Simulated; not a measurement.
# F6KTl2Mo, PBE: a self-consistent calculation at fixed positions

Program: an electronic-structure code (development build), plane waves with its own PAW datasets. The cell matches entry 1527541 of the Crystallography Open Database, at 1.011 times its volume per atom.

## Input

Lengths are in Å, energies in eV and positions fractional. Keys for the starting density, mixing and convergence are left out.

```yaml
crystal:
  lattice:
    - [0.0, 4.504924, 4.504924]
    - [4.504924, 0.0, 4.504924]
    - [4.504924, 4.504924, 0.0]
  atoms:
    - { symbol: F, position: [0.773, 0.227, 0.227] }
    - { symbol: F, position: [0.227, 0.773, 0.227] }
    - { symbol: F, position: [0.227, 0.773, 0.773] }
    - { symbol: F, position: [0.773, 0.227, 0.773] }
    - { symbol: F, position: [0.227, 0.227, 0.773] }
    - { symbol: F, position: [0.773, 0.773, 0.227] }
    - { symbol: K, position: [0.5, 0.5, 0.5] }
    - { symbol: Tl, position: [0.25, 0.25, 0.25] }
    - { symbol: Tl, position: [0.75, 0.75, 0.75] }
    - { symbol: Mo, position: [0.0, 0.0, 0.0] }
kpoints:
  mp_grid: { grid: [4, 4, 4], shift: [0.0, 0.0, 0.0] }
magnetization:
  spin_polarized: false
scf:
  occupations: { method: fermi_dirac, width: 0.073 }
  lower_state_search: "off"
hamiltonian:
  pseudopotentials: { kind: paw }
  xc: pbe
basis:
  ecutwfc: 420
```

## Result

- Free energy: -34236.1969 eV per cell, -3423.6197 eV per atom (its zero depends on the PAW datasets)
- Energy extrapolated to zero smearing: -34236.0499 eV per cell
- Valence electrons: 91
- k-points at the start of the run: 8
- Spin: not polarised

Electrons near each atom are the smooth valence density's integral over a sphere (radii in Å: F 0.96, K 1.40, Tl 1.40, Mo 1.40). The spheres may overlap, only waves up to 11 Å⁻¹ are summed, and the values aren't ionic charges.

| Atom | Electrons |
|---|---|
| F 1 | 6.70 |
| F 2 | 6.70 |
| F 3 | 6.70 |
| F 4 | 6.70 |
| F 5 | 6.70 |
| F 6 | 6.70 |
| K 7 | 7.96 |
| Tl 8 | 11.08 |
| Tl 9 | 11.08 |
| Mo 10 | 12.83 |

Long-wave Fourier components of the smooth valence density, as its integral over the cell times exp(-iG·r), in electrons:

| h k l | d, Å | Re | Im |
|---|---|---|---|
| 0 0 1 | 5.202 | 9.52 | 0.00 |
| 0 1 0 | 5.202 | 9.52 | 0.00 |
| 1 0 0 | 5.202 | 9.52 | 0.00 |
| 1 1 1 | 5.202 | 9.52 | 0.00 |
| 0 1 1 | 4.505 | 11.4 | 0.00 |
| 1 0 1 | 4.505 | 11.4 | 0.00 |
| 1 1 0 | 4.505 | 11.4 | 0.00 |
| 0 1 -1 | 3.186 | 17.7 | 0.00 |
| 1 0 -1 | 3.186 | 17.7 | 0.00 |
| 1 1 2 | 3.186 | 17.7 | 0.00 |
| 1 2 1 | 3.186 | 17.7 | 0.00 |
| 1 -1 0 | 3.186 | 17.7 | 0.00 |
| 2 1 1 | 3.186 | 17.7 | 0.00 |
| 0 1 2 | 2.717 | 0.90 | 0.00 |

This state isn't known to be the ground state.
